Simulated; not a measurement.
# Ir2Y2, r2SCAN: a self-consistent calculation at fixed positions

Program: an electronic-structure code (development build), plane waves with its own PAW datasets. The cell is strained, with displaced atoms. It was generated, and needn't be a real material.

## Input

Lengths are in Å, energies in eV and positions fractional. Keys for the starting density, mixing and convergence are left out.

```yaml
crystal:
  lattice:
    - [3.55018, 0.037811, -3.300921]
    - [-0.046355, 3.584893, -0.084166]
    - [3.497014, -0.130521, 3.247755]
  atoms:
    - { symbol: Ir, position: [0.997744, 0.006415, 0.991476] }
    - { symbol: Ir, position: [0.499551, 0.005341, 0.510691] }
    - { symbol: "Y", position: [0.999758, 0.507971, 0.49309] }
    - { symbol: "Y", position: [0.512185, 0.541255, 0.972784] }
kpoints:
  mp_grid: { grid: [4, 5, 4], shift: [0.0, 0.5, 0.0] }
magnetization:
  spin_polarized: false
scf:
  occupations: { method: fermi_dirac }
  lower_state_search: "off"
hamiltonian:
  pseudopotentials: { kind: paw }
  xc: r2scan
basis:
  ecutwfc: 500
```

## Result

- Free energy: -31619.9922 eV per cell, -7904.9980 eV per atom (its zero depends on the PAW datasets)
- Energy extrapolated to zero smearing: -31619.9347 eV per cell
- Valence electrons: 56
- k-points at the start of the run: 42
- Spin: not polarised

Electrons near each atom are the smooth valence density's integral over a sphere (radii in Å: Ir 1.40, Y 1.40). The spheres may overlap, only waves up to 11 Å⁻¹ are summed, and the values aren't ionic charges.

| Atom | Electrons |
|---|---|
| Ir 1 | 15.94 |
| Ir 2 | 15.95 |
| Y 3 | 8.97 |
| Y 4 | 9.00 |

Long-wave Fourier components of the smooth valence density, as the integral over the cell of the density times exp(-iG·r), in electrons:

| h k l | d, Å | Re | Im |
|---|---|---|---|
| 1 0 0 | 4.834 | 0.02 | 0.79 |
| 0 0 1 | 4.755 | -0.09 | 2.67 |
| 0 1 0 | 3.581 | 10.9 | 1.11 |
| 1 0 1 | 3.522 | 10.6 | -0.85 |
| 1 0 -1 | 3.271 | 10.3 | 2.03 |
| 0 1 -1 | 2.937 | 0.41 | 0.42 |
| 1 1 0 | 2.903 | -0.27 | -1.38 |
| 1 -1 0 | 2.853 | -0.08 | 0.82 |
| 0 1 1 | 2.789 | 0.06 | 1.45 |
| 1 -1 1 | 2.545 | 24.6 | 2.49 |
| 1 1 1 | 2.478 | 23.9 | -1.25 |
| 1 1 -1 | 2.477 | 23.6 | -2.68 |
| 2 0 0 | 2.417 | 23.3 | -0.33 |
| 0 0 2 | 2.377 | 22.4 | 1.40 |

This state isn't known to be the ground state.
